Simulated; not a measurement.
# Na2Sb2V2, PBE: a self-consistent calculation at fixed positions

Program: an electronic-structure code (development build), plane waves with its own PAW datasets. The cell is a known structure type with other elements put in, then strained and with its atoms displaced. It was generated, and needn't be a real material.

## Input

Lengths are in Å, energies in eV and positions fractional. Keys for the starting density, mixing and convergence are left out.

```yaml
crystal:
  lattice:
    - [4.439884, 0.138439, -0.039864]
    - [0.138439, 4.459317, -0.04577]
    - [-0.071102, -0.081636, 7.950728]
  atoms:
    - { symbol: Na, position: [0.273718, 0.2573, 0.636523] }
    - { symbol: Na, position: [0.733105, 0.737788, 0.371451] }
    - { symbol: Sb, position: [0.277788, 0.282139, 0.221909] }
    - { symbol: Sb, position: [0.787371, 0.72378, 0.786343] }
    - { symbol: V, position: [0.77276, 0.259848, 0.028973] }
    - { symbol: V, position: [0.270232, 0.743151, 0.991921] }
kpoints:
  mp_grid: { grid: [4, 4, 3], shift: [0.0, 0.5, 0.0] }
magnetization:
  spin_polarized: false
scf:
  occupations: { method: fermi_dirac }
  lower_state_search: "off"
hamiltonian:
  pseudopotentials: { kind: paw }
  xc: pbe
basis:
  ecutwfc: 420
```

## Result

- Free energy: -21766.5172 eV per cell, -3627.7529 eV per atom (its zero depends on the PAW datasets)
- Energy extrapolated to zero smearing: -21766.4013 eV per cell
- Valence electrons: 74
- k-points at the start of the run: 24
- Spin: not polarised

Electrons near each atom are the smooth valence density's integral over a sphere (radii in Å: Na 1.40, Sb 1.40, V 1.40). The spheres may overlap, only waves up to 11 Å⁻¹ are summed, and the values aren't ionic charges.

| Atom | Electrons |
|---|---|
| Na 1 | 8.22 |
| Na 2 | 8.24 |
| Sb 3 | 13.25 |
| Sb 4 | 13.20 |
| V 5 | 11.86 |
| V 6 | 11.85 |

Long-wave Fourier components of the smooth valence density, as its integral over the cell times exp(-iG·r), in electrons:

| h k l | d, Å | Re | Im |
|---|---|---|---|
| 0 0 1 | 7.949 | 18.2 | -1.43 |
| 0 1 0 | 4.452 | -6.27 | 0.08 |
| 1 0 0 | 4.433 | -1.09 | -0.12 |
| 0 0 2 | 3.974 | -2.47 | -1.40 |
| 0 1 -1 | 3.917 | 11.0 | -0.20 |
| 1 0 -1 | 3.900 | 9.25 | -3.66 |
| 0 1 1 | 3.852 | -13.2 | 1.08 |
| 1 0 1 | 3.844 | -5.91 | 3.71 |
| 1 1 0 | 3.243 | -14.5 | 1.74 |
| 1 -1 0 | 3.048 | 14.1 | -1.68 |
| 1 1 -1 | 3.031 | 21.2 | 0.12 |
| 0 1 -2 | 2.994 | 25.8 | 1.54 |
| 1 0 -2 | 2.985 | 15.9 | -0.59 |
| 1 1 1 | 2.975 | 22.0 | -3.38 |

This state isn't known to be the ground state.
